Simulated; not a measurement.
# In5AgSe8, r2SCAN: a self-consistent calculation at fixed positions

Program: an electronic-structure code (development build), plane waves with its own PAW datasets. The cell is a slab in vacuum. It was generated, and needn't be a real material.

## Input

Lengths are in Å, energies in eV and positions fractional. Keys for the starting density, mixing and convergence are left out.

```yaml
crystal:
  lattice:
    - [13.344046, 0.0, 0.0]
    - [-0.060763, 5.877059, 0.0]
    - [0.0, 0.0, 22.55357446]
  atoms:
    - { symbol: In, position: [0.207404, 0.503798, 0.44036538] }
    - { symbol: In, position: [0.698941, 0.992186, 0.44745254] }
    - { symbol: In, position: [0.603043, 0.515078, 0.55537729] }
    - { symbol: In, position: [0.093697, 0.003066, 0.5620871] }
    - { symbol: Ag, position: [0.399391, 0.002659, 0.49857215] }
    - { symbol: In, position: [0.899534, 0.491264, 0.50115256] }
    - { symbol: Se, position: [0.92791, 0.23223, 0.59151681] }
    - { symbol: Se, position: [0.757805, 0.77933, 0.53333807] }
    - { symbol: Se, position: [0.040764, 0.756859, 0.46380262] }
    - { symbol: Se, position: [0.864243, 0.226855, 0.40596818] }
    - { symbol: Se, position: [0.429408, 0.706283, 0.59403182] }
    - { symbol: Se, position: [0.246187, 0.259617, 0.53824015] }
    - { symbol: Se, position: [0.545915, 0.278748, 0.45947413] }
    - { symbol: Se, position: [0.368484, 0.727796, 0.40720951] }
kpoints:
  mp_grid: { grid: [2, 3, 1], shift: [0.5, 0.0, 0.0] }
magnetization:
  spin_polarized: false
scf:
  occupations: { method: fermi_dirac }
hamiltonian:
  pseudopotentials: { kind: paw }
  xc: r2scan
basis:
  ecutwfc: 500
efield:
  axis: 3
  dipole_correction: true
```

## Result

- Free energy: -79489.7705 eV per cell, -5677.8408 eV per atom (its zero depends on the PAW datasets)
- Energy extrapolated to zero smearing: -79489.6955 eV per cell
- Valence electrons: 212
- k-points at the start of the run: 3
- Spin: not polarised

Electrons near each atom are the smooth valence density's integral over a sphere (radii in Å: In 1.40, Ag 1.40, Se 1.40). The spheres may overlap, only waves up to 11 Å⁻¹ are summed, and the values aren't ionic charges.

| Atom | Electrons |
|---|---|
| In 1 | 11.29 |
| In 2 | 11.36 |
| In 3 | 11.30 |
| In 4 | 11.31 |
| Ag 5 | 17.96 |
| In 6 | 11.44 |
| Se 7 | 14.95 |
| Se 8 | 15.10 |
| Se 9 | 14.98 |
| Se 10 | 14.87 |
| Se 11 | 14.78 |
| Se 12 | 14.95 |
| Se 13 | 14.91 |
| Se 14 | 14.85 |

Long-wave Fourier components of the smooth valence density, as its integral over the cell times exp(-iG·r), in electrons:

| h k l | d, Å | Re | Im |
|---|---|---|---|
| 0 0 1 | 22.554 | -194 | -0.29 |
| 1 0 0 | 13.343 | -4.28 | -2.38 |
| 1 0 1 | 11.484 | 4.56 | 3.39 |
| 1 0 -1 | 11.484 | 3.92 | 0.85 |
| 0 0 2 | 11.277 | 147 | 0.54 |
| 1 0 2 | 8.613 | -4.62 | -3.91 |
| 1 0 -2 | 8.613 | -3.72 | 1.05 |
| 0 0 3 | 7.518 | -85.5 | -0.73 |
| 2 0 0 | 6.672 | 8.56 | 31.9 |
| 1 0 3 | 6.550 | 4.47 | 4.04 |
| 1 0 -3 | 6.550 | 3.85 | -2.94 |
| 2 0 1 | 6.398 | -3.44 | -17.0 |
| 2 0 -1 | 6.398 | -9.84 | -34.0 |
| 0 1 0 | 5.877 | 3.56 | 0.12 |

This state isn't known to be the ground state.
